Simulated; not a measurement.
# FeCo3, PBE: a self-consistent calculation at fixed positions

Program: an electronic-structure code (development build), plane waves with its own PAW datasets. The cell is a known structure type with other elements put in, at an estimated volume, with no exact symmetry. It was generated, and needn't be a real material.

## Input

Lengths are in Å, energies in eV and positions fractional. Keys for the starting density, mixing and convergence are left out.

```yaml
crystal:
  lattice:
    - [3.58142, -0.008996, 0.01416]
    - [-0.008996, 3.580399, -0.089553]
    - [0.01416, -0.089553, 3.623454]
  atoms:
    - { symbol: Fe, position: [0.010243, 0.945905, 0.991179], spin: 3.18, spin_axis: [-0.47022, -0.69427, -0.54487] }
    - { symbol: Co, position: [0.964212, 0.481845, 0.512382], spin: 2.38, spin_axis: [-0.71342, -0.67846, -0.17525] }
    - { symbol: Co, position: [0.588732, 0.995257, 0.486821], spin: 2.38, spin_axis: [-0.81678, -0.52967, 0.22872] }
    - { symbol: Co, position: [0.561406, 0.435939, 0.983973], spin: 2.38, spin_axis: [-0.76004, -0.27705, 0.58786] }
kpoints:
  mp_grid: { grid: [5, 5, 5], shift: [0.5, 0.5, 0.5] }
magnetization:
  noncollinear: true
  spin_orbit: false
scf:
  occupations: { method: fermi_dirac, width: 0.1379 }
hamiltonian:
  pseudopotentials: { kind: paw }
  xc: pbe
basis:
  ecutwfc: 420
```

## Result

The moments were held by a constraint that the input above leaves out: spin_locking {"lock_directions": true}.

- Free energy: -19857.8080 eV per cell, -4964.4520 eV per atom (its zero depends on the PAW datasets)
- Energy extrapolated to zero smearing: -19857.6163 eV per cell
- Valence electrons: 67
- k-points at the start of the run: 125
- Spin: spinor wavefunctions
- Total spin moment of the cell: about (-4.3, -3.8, -0.5) μB

Electrons near each atom are the smooth valence density's integral over a sphere (radii in Å: Fe 1.40, Co 1.39). The spheres may overlap, only waves up to 11 Å⁻¹ are summed, and the values aren't ionic charges. The spin moments are the program's own, under a smooth weight round each atom that overlaps its neighbours', so an atom can show some of a neighbour's spin and they needn't add up to the total.

| Atom | Electrons | Spin moment (x, y, z), μB |
|---|---|---|
| Fe 1 | 15.91 | -1.13, -1.66, -1.30 |
| Co 2 | 17.07 | -1.02, -0.96, -0.24 |
| Co 3 | 17.06 | -1.16, -0.76, 0.31 |
| Co 4 | 16.98 | -1.01, -0.38, 0.76 |

Long-wave Fourier components of the smooth valence density, as its integral over the cell times exp(-iG·r), in electrons:

| h k l | d, Å | Re | Im |
|---|---|---|---|
| 0 0 1 | 3.620 | -1.15 | 2.02 |
| 1 0 0 | 3.581 | 1.57 | 14.7 |
| 0 1 0 | 3.577 | -0.69 | -2.33 |
| 0 1 -1 | 2.610 | -1.27 | 2.32 |
| 1 0 1 | 2.556 | -1.87 | -3.79 |
| 1 -1 0 | 2.537 | -3.39 | -7.08 |
| 1 0 -1 | 2.536 | -1.67 | -6.12 |
| 1 1 0 | 2.525 | 0.64 | 4.94 |
| 0 1 1 | 2.483 | -0.51 | -2.42 |
| 1 -1 1 | 2.118 | 34.7 | -13.9 |
| 1 1 -1 | 2.100 | 35.6 | -0.59 |
| 1 1 1 | 2.043 | 35.8 | 2.23 |
| 1 -1 -1 | 2.039 | 30.8 | -15.5 |
| 0 0 2 | 1.810 | 33.1 | 2.66 |
